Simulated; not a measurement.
# IrYb2Ge8, PBE +U: a self-consistent calculation at fixed positions

Program: an electronic-structure code (development build), plane waves with its own PAW datasets. The cell is a known structure type with other elements put in, at an estimated volume. It was generated, and needn't be a real material.

## Input

Lengths are in Å, energies in eV and positions fractional. Keys for the starting density, mixing and convergence are left out.

```yaml
crystal:
  lattice:
    - [4.203685, 0.0, 0.0]
    - [0.0, 4.203685, 0.0]
    - [0.0, 0.0, 10.997827]
  atoms:
    - { symbol: Ir, position: [0.0, 0.0, 0.5], spin: 1.0 }
    - { symbol: Yb, position: [0.0, 0.0, 0.80526], spin: 1.0 }
    - { symbol: Yb, position: [0.0, 0.0, 0.19474], spin: 1.0 }
    - { symbol: Ge, position: [0.5, 0.0, 0.0] }
    - { symbol: Ge, position: [0.0, 0.5, 0.0] }
    - { symbol: Ge, position: [0.0, 0.5, 0.61836] }
    - { symbol: Ge, position: [0.5, 0.0, 0.61836] }
    - { symbol: Ge, position: [0.0, 0.5, 0.38164] }
    - { symbol: Ge, position: [0.5, 0.0, 0.38164] }
    - { symbol: Ge, position: [0.5, 0.5, 0.80366] }
    - { symbol: Ge, position: [0.5, 0.5, 0.19634] }
kpoints:
  mp_grid: { grid: [4, 4, 2], shift: [0.0, 0.0, 0.5] }
magnetization:
  spin_polarized: true
scf:
  occupations: { method: fermi_dirac }
hamiltonian:
  pseudopotentials: { kind: paw }
  xc: pbe
  hubbard:
    sites: [{ species: Yb, l: f, u_eff: 4.26 }]
    projectors: all-electron-ortho-atomic
basis:
  ecutwfc: 420
```

## Result

- Free energy: -73886.7290 eV per cell, -6716.9754 eV per atom (its zero depends on the PAW datasets)
- Energy extrapolated to zero smearing: -73886.6764 eV per cell
- Valence electrons: 177
- k-points at the start of the run: 6
- Spin: collinear, with every site's spin moment under 0.01 μB

Electrons near each atom are the smooth valence density's integral over a sphere (radii in Å: Ir 1.40, Yb 1.40, Ge 1.40). The spheres may overlap, only waves up to 11 Å⁻¹ are summed, and the values aren't ionic charges.

| Atom | Electrons |
|---|---|
| Ir 1 | 16.62 |
| Yb 2 | 22.26 |
| Yb 3 | 22.26 |
| Ge 4 | 12.83 |
| Ge 5 | 12.83 |
| Ge 6 | 13.19 |
| Ge 7 | 13.19 |
| Ge 8 | 13.19 |
| Ge 9 | 13.19 |
| Ge 10 | 12.84 |
| Ge 11 | 12.84 |

Long-wave Fourier components of the smooth valence density, as its integral over the cell times exp(-iG·r), in electrons:

| h k l | d, Å | Re | Im |
|---|---|---|---|
| 0 0 1 | 10.998 | -4.29 | 0.00 |
| 0 0 2 | 5.499 | -8.57 | 0.00 |
| 0 1 0 | 4.204 | 29.0 | 0.00 |
| 1 0 0 | 4.204 | 29.0 | 0.00 |
| 0 1 1 | 3.927 | -6.75 | 0.00 |
| 0 1 -1 | 3.927 | -6.75 | 0.00 |
| 1 0 1 | 3.927 | -6.75 | 0.00 |
| 1 0 -1 | 3.927 | -6.75 | 0.00 |
| 0 0 3 | 3.666 | -13.9 | 0.00 |
| 0 1 2 | 3.340 | 0.14 | 0.00 |
| 0 1 -2 | 3.340 | 0.14 | 0.00 |
| 1 0 2 | 3.340 | 0.14 | 0.00 |
| 1 0 -2 | 3.340 | 0.14 | 0.00 |
| 1 1 0 | 2.973 | 4.22 | 0.00 |

This state isn't known to be the ground state.
